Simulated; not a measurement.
# ILi2Au, LDA with spin-orbit coupling: a self-consistent calculation at fixed positions

Program: an electronic-structure code (development build), plane waves with its own PAW datasets. The cell is a known structure type with other elements put in, then strained and with its atoms displaced. It was generated, and needn't be a real material.

## Input

Lengths are in Å, energies in eV and positions fractional. Keys for the starting density, mixing and convergence are left out.

```yaml
crystal:
  lattice:
    - [-0.097432, 3.558815, 3.464683]
    - [3.451552, -0.081409, 3.44866]
    - [3.408623, 3.499864, -0.038481]
  atoms:
    - { symbol: I, position: [0.984243, 0.002291, 0.003561] }
    - { symbol: Li, position: [0.222574, 0.253373, 0.267965] }
    - { symbol: Au, position: [0.72804, 0.774983, 0.740568] }
    - { symbol: Li, position: [0.508618, 0.481304, 0.482403] }
kpoints:
  mp_grid: { grid: [5, 5, 5], shift: [0.5, 0.0, 0.5] }
magnetization:
  noncollinear: true
  spin_orbit: true
scf:
  occupations: { method: gaussian, width: 0.0385 }
hamiltonian:
  pseudopotentials: { kind: paw_fr }
  xc: lda
basis:
  ecutwfc: 420
```

## Result

- Free energy: -20663.8993 eV per cell, -5165.9748 eV per atom (its zero depends on the PAW datasets)
- Energy extrapolated to zero smearing: -20663.8990 eV per cell
- Valence electrons: 42
- k-points at the start of the run: 63
- Spin: spinor wavefunctions, with every site's spin moment under 0.01 μB

Electrons near each atom are the smooth valence density's integral over a sphere (radii in Å: I 1.40, Li 1.40, Au 1.40). The spheres may overlap, only waves up to 11 Å⁻¹ are summed, and the values aren't ionic charges.

| Atom | Electrons |
|---|---|
| I 1 | 15.07 |
| Li 2 | 2.44 |
| Au 3 | 17.81 |
| Li 4 | 2.44 |

Long-wave Fourier components of the smooth valence density, as its integral over the cell times exp(-iG·r), in electrons:

| h k l | d, Å | Re | Im |
|---|---|---|---|
| 1 0 0 | 4.116 | 8.74 | 13.8 |
| 0 1 0 | 4.090 | 12.7 | 11.9 |
| 0 0 1 | 4.026 | 9.26 | 11.9 |
| 1 1 1 | 3.966 | 10.8 | -11.9 |
| 1 0 1 | 3.568 | -1.67 | -1.76 |
| 0 1 1 | 3.476 | -1.84 | 1.58 |
| 1 1 0 | 3.475 | -1.87 | 1.00 |
| 1 -1 0 | 2.541 | 21.2 | 3.87 |
| 0 1 -1 | 2.498 | 21.1 | -1.84 |
| 2 1 1 | 2.481 | 20.9 | 3.58 |
| 1 0 -1 | 2.478 | 21.0 | 1.95 |
| 1 1 2 | 2.442 | 20.8 | 1.59 |
| 1 2 1 | 2.439 | 20.7 | -0.21 |
| 1 -1 1 | 2.166 | 2.98 | 6.69 |

This state isn't known to be the ground state.
